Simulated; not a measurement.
# HGeGaCa, PBE: a self-consistent calculation at fixed positions

Program: an electronic-structure code (development build), plane waves with its own PAW datasets. The cell is a known structure type with other elements put in, then strained and with its atoms displaced. It was generated, and needn't be a real material.

## Input

Lengths are in Å, energies in eV and positions fractional. Keys for the starting density, mixing and convergence are left out.

```yaml
crystal:
  lattice:
    - [4.011541, 0.033961, 0.023277]
    - [-1.976359, 3.507865, 0.013425]
    - [0.027099, 0.033693, 4.861327]
  atoms:
    - { symbol: H, position: [0.692824, 0.336623, 0.913246] }
    - { symbol: Ge, position: [0.321143, 0.654577, 0.445359] }
    - { symbol: Ga, position: [0.6833, 0.355317, 0.531169] }
    - { symbol: Ca, position: [0.011108, 0.987563, 0.007714] }
kpoints:
  mp_grid: { grid: [5, 5, 4], shift: [0.0, 0.5, 0.0] }
magnetization:
  spin_polarized: false
scf:
  occupations: { method: methfessel_paxton, width: 0.011 }
  lower_state_search: "off"
hamiltonian:
  pseudopotentials: { kind: paw }
  xc: pbe
basis:
  ecutwfc: 420
```

## Result

- Free energy: -9912.1550 eV per cell, -2478.0388 eV per atom (its zero depends on the PAW datasets)
- Energy extrapolated to zero smearing: -9912.1550 eV per cell
- Valence electrons: 38
- k-points at the start of the run: 51
- Spin: not polarised

Electrons near each atom are the smooth valence density's integral over a sphere (radii in Å: H 0.66, Ge 1.40, Ga 1.40, Ca 1.40). The spheres may overlap, only waves up to 11 Å⁻¹ are summed, and the values aren't ionic charges.

| Atom | Electrons |
|---|---|
| H 1 | 0.66 |
| Ge 2 | 13.23 |
| Ga 3 | 12.34 |
| Ca 4 | 8.43 |

Long-wave Fourier components of the smooth valence density, as its integral over the cell times exp(-iG·r), in electrons:

| h k l | d, Å | Re | Im |
|---|---|---|---|
| 0 0 1 | 4.861 | -13.7 | -1.81 |
| 0 1 0 | 3.524 | -6.19 | 0.82 |
| 1 0 0 | 3.511 | -2.63 | -0.29 |
| 1 -1 0 | 3.461 | -4.23 | -1.03 |
| 0 1 1 | 2.872 | 19.8 | -0.30 |
| 1 0 1 | 2.869 | 7.72 | 0.59 |
| 0 1 -1 | 2.834 | 11.0 | -0.87 |
| 1 0 -1 | 2.824 | 17.2 | -0.02 |
| 1 -1 1 | 2.823 | 17.8 | -0.97 |
| 1 -1 -1 | 2.816 | 8.82 | -1.59 |
| 0 0 2 | 2.430 | 18.8 | 2.37 |
| 1 1 0 | 2.042 | 18.3 | -0.63 |
| 1 0 2 | 2.014 | 4.66 | -0.64 |
| 0 1 2 | 2.014 | -9.14 | -1.91 |

This state isn't known to be the ground state.
